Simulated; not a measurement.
# F6CoSn, PBE +U: a self-consistent calculation at fixed positions

Program: an electronic-structure code (development build), plane waves with its own PAW datasets. The cell is a slab in vacuum. It was generated, and needn't be a real material. It carries a charge of -1 e.

## Input

Lengths are in Å, energies in eV and positions fractional. Keys for the starting density, mixing and convergence are left out.

```yaml
crystal:
  lattice:
    - [5.378097, 0.0, 0.0]
    - [-2.698482, 4.898299, 0.0]
    - [0.0, 0.0, 16.267133]
  atoms:
    - { symbol: F, position: [0.836833, 0.212874, 0.029898] }
    - { symbol: F, position: [0.679365, 0.048746, 0.195692] }
    - { symbol: F, position: [0.198751, 0.111964, 0.145185] }
    - { symbol: F, position: [0.290692, 0.714524, 0.062186] }
    - { symbol: F, position: [0.824119, 0.550101, 0.188544] }
    - { symbol: F, position: [0.28594, 0.45771, 0.232812] }
    - { symbol: Co, position: [0.570394, 0.460984, 0.057077] }
    - { symbol: Sn, position: [0.252197, 0.842413, 0.179007] }
kpoints:
  mp_grid: { grid: [4, 4, 1], shift: [0.0, 0.5, 0.0] }
magnetization:
  spin_polarized: true
scf:
  occupations: { method: gaussian, width: 0.2269 }
hamiltonian:
  pseudopotentials: { kind: paw }
  xc: pbe
  hubbard:
    projectors: all-electron-ortho-atomic
    sites: [{ species: Co, l: d, u_eff: 1.13 }]
total_charge: -1
basis:
  ecutwfc: 420
```

## Result

- Free energy: -15995.2148 eV per cell, -1999.4018 eV per atom (its zero depends on the PAW datasets)
- Energy extrapolated to zero smearing: -15995.1652 eV per cell
- Valence electrons: 74
- k-points at the start of the run: 8
- Spin: collinear
- Total spin moment of the cell: about 2.3 μB

Electrons near each atom are the smooth valence density's integral over a sphere (radii in Å: F 0.96, Co 1.39, Sn 1.40). The spheres may overlap, only waves up to 11 Å⁻¹ are summed, and the values aren't ionic charges. The spin moments are the program's own, from other spheres that don't overlap.

| Atom | Electrons | Spin moment, μB |
|---|---|---|
| F 1 | 6.57 | 0.00 |
| F 2 | 6.63 | 0.00 |
| F 3 | 6.80 | 0.01 |
| F 4 | 6.66 | 0.00 |
| F 5 | 6.63 | 0.01 |
| F 6 | 6.58 | 0.00 |
| Co 7 | 15.54 | 2.23 |
| Sn 8 | 12.75 | 0.00 |

Eigenvalues of the Hubbard occupation matrices (spin up; spin down):

- Co 7 3d: 0.99 1.00 1.00 1.00 1.00; 0.02 0.04 0.61 0.99 1.00

Long-wave Fourier components of the smooth valence density, as the integral over the cell of the density times exp(-iG·r), in electrons:

| h k l | d, Å | Re | Im |
|---|---|---|---|
| 0 0 1 | 16.267 | 45.0 | -47.8 |
| 0 0 2 | 8.134 | -3.18 | -44.8 |
| 0 0 3 | 5.422 | -15.1 | -10.3 |
| 0 1 0 | 4.898 | -9.73 | -0.66 |
| 1 -1 0 | 4.718 | -4.97 | -6.30 |
| 1 0 0 | 4.711 | -10.8 | -5.56 |
| 0 1 1 | 4.690 | -5.49 | -0.23 |
| 0 1 -1 | 4.690 | -11.3 | -5.02 |
| 1 -1 1 | 4.532 | -5.94 | -1.29 |
| 1 -1 -1 | 4.532 | 3.03 | -10.5 |
| 1 0 1 | 4.525 | -17.8 | 5.35 |
| 1 0 -1 | 4.525 | -0.53 | -3.66 |
| 0 1 2 | 4.196 | -6.62 | -4.31 |
| 0 1 -2 | 4.196 | -11.0 | -8.80 |

This state isn't known to be the ground state.
